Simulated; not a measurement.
# SiSe, a composed functional: a self-consistent calculation at fixed positions

Program: an electronic-structure code (development build), plane waves with its own PAW datasets. The system is an isolated atom, molecule or cluster in a periodic box.

## Input

Lengths are in Å, energies in eV and positions fractional. Keys for the starting density, mixing and convergence are left out.

```yaml
crystal:
  lattice:
    - [12.600632, 0.0, 0.0]
    - [0.0, 12.856068, 0.0]
    - [0.0, 0.0, 12.204763]
  atoms:
    - { symbol: Si, position: [0.559389467, 0.419794699, 0.455502056], spin: 0.5 }
    - { symbol: Se, position: [0.440610533, 0.580205301, 0.544497944], spin: 0.5 }
kpoints:
  mp_grid: { grid: [1, 1, 1], shift: [0.0, 0.0, 0.0] }
magnetization:
  spin_polarized: true
scf:
  occupations: { method: fermi_dirac }
hamiltonian:
  pseudopotentials: { kind: paw }
  xc: { exchange: { slater: 0.36, rpw86: 0.64 }, correlation: pbe }
basis:
  ecutwfc: 420
total_charge: 1
```

## Result

- Free energy: -6063.4056 eV per cell, -3031.7028 eV per atom (its zero depends on the PAW datasets)
- Energy extrapolated to zero smearing: -6063.3360 eV per cell
- Valence electrons: 19
- k-points at the start of the run: 1
- Spin: collinear
- Total spin moment of the cell: about 1.0 μB

Electrons near each atom are the smooth valence density's integral over a sphere (radii in Å: Si 1.40, Se 1.40). The spheres may overlap, only waves up to 11 Å⁻¹ are summed, and the values aren't ionic charges. The spin moments are the program's own, from other spheres that don't overlap.

| Atom | Electrons | Spin moment, μB |
|---|---|---|
| Si 1 | 2.34 | -0.10 |
| Se 2 | 14.44 | 0.75 |

Long-wave Fourier components of the smooth valence density, as its integral over the cell times exp(-iG·r), in electrons:

| h k l | d, Å | Re | Im |
|---|---|---|---|
| 0 1 0 | 12.856 | -16.2 | 5.95 |
| 1 0 0 | 12.601 | -17.2 | -4.48 |
| 0 0 1 | 12.205 | -17.7 | 3.39 |
| 1 1 0 | 8.999 | 17.7 | -1.58 |
| 1 -1 0 | 8.999 | 11.5 | 9.35 |
| 0 1 1 | 8.851 | 12.7 | -8.57 |
| 0 1 -1 | 8.851 | 17.4 | -2.69 |
| 1 0 1 | 8.767 | 17.7 | 1.13 |
| 1 0 -1 | 8.767 | 14.2 | 7.36 |
| 1 1 1 | 7.243 | -15.9 | 4.75 |
| 1 1 -1 | 7.243 | -17.1 | -1.76 |
| 1 -1 1 | 7.243 | -14.3 | -6.71 |
| 1 -1 -1 | 7.243 | -7.11 | -11.0 |
| 0 2 0 | 6.428 | 9.10 | -10.0 |

This state isn't known to be the ground state.
